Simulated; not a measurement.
# BaTe, a composed functional: a self-consistent calculation at fixed positions

Program: an electronic-structure code (development build), plane waves with its own PAW datasets. The cell matches entry 9008602 of the Crystallography Open Database, at 1.025 times its volume per atom.

## Input

Lengths are in Å, energies in eV and positions fractional. Keys for the starting density, mixing and convergence are left out.

```yaml
crystal:
  lattice:
    - [0.0, 3.521595, 3.521595]
    - [3.521595, 0.0, 3.521595]
    - [3.521595, 3.521595, 0.0]
  atoms:
    - { symbol: Ba, position: [0.0, 0.0, 0.0] }
    - { symbol: Te, position: [0.5, 0.5, 0.5] }
kpoints:
  mp_grid: { grid: [5, 5, 5], shift: [0.0, 0.0, 0.0] }
magnetization:
  spin_polarized: false
scf:
  occupations: { method: gaussian, width: 0.0138 }
  lower_state_search: "off"
hamiltonian:
  pseudopotentials: { kind: paw }
  xc: { exchange: r2scan, correlation: pbesol }
basis:
  ecutwfc: 500
```

## Result

- Free energy: -12983.4095 eV per cell, -6491.7048 eV per atom (its zero depends on the PAW datasets)
- Energy extrapolated to zero smearing: -12983.4095 eV per cell
- Valence electrons: 26
- k-points at the start of the run: 10
- Spin: not polarised

Electrons near each atom are the smooth valence density's integral over a sphere (radii in Å: Ba 1.40, Te 1.40). The spheres may overlap, only waves up to 11 Å⁻¹ are summed, and the values aren't ionic charges.

| Atom | Electrons |
|---|---|
| Ba 1 | 7.32 |
| Te 2 | 14.22 |

Long-wave Fourier components of the smooth valence density, as its integral over the cell times exp(-iG·r), in electrons:

| h k l | d, Å | Re | Im |
|---|---|---|---|
| 0 1 0 | 4.066 | -6.61 | 0.00 |
| 1 0 0 | 4.066 | -6.61 | 0.00 |
| 1 1 1 | 4.066 | -6.61 | 0.00 |
| 0 0 1 | 4.066 | -6.61 | 0.00 |
| 1 1 0 | 3.522 | 15.2 | 0.00 |
| 0 1 1 | 3.522 | 15.2 | 0.00 |
| 1 0 1 | 3.522 | 15.2 | 0.00 |
| 0 1 -1 | 2.490 | 9.99 | 0.00 |
| 1 0 -1 | 2.490 | 9.99 | 0.00 |
| 1 2 1 | 2.490 | 9.99 | 0.00 |
| 1 -1 0 | 2.490 | 9.99 | 0.00 |
| 2 1 1 | 2.490 | 9.99 | 0.00 |
| 1 1 2 | 2.490 | 9.99 | 0.00 |
| 0 2 1 | 2.124 | -5.04 | 0.00 |

This state isn't known to be the ground state.
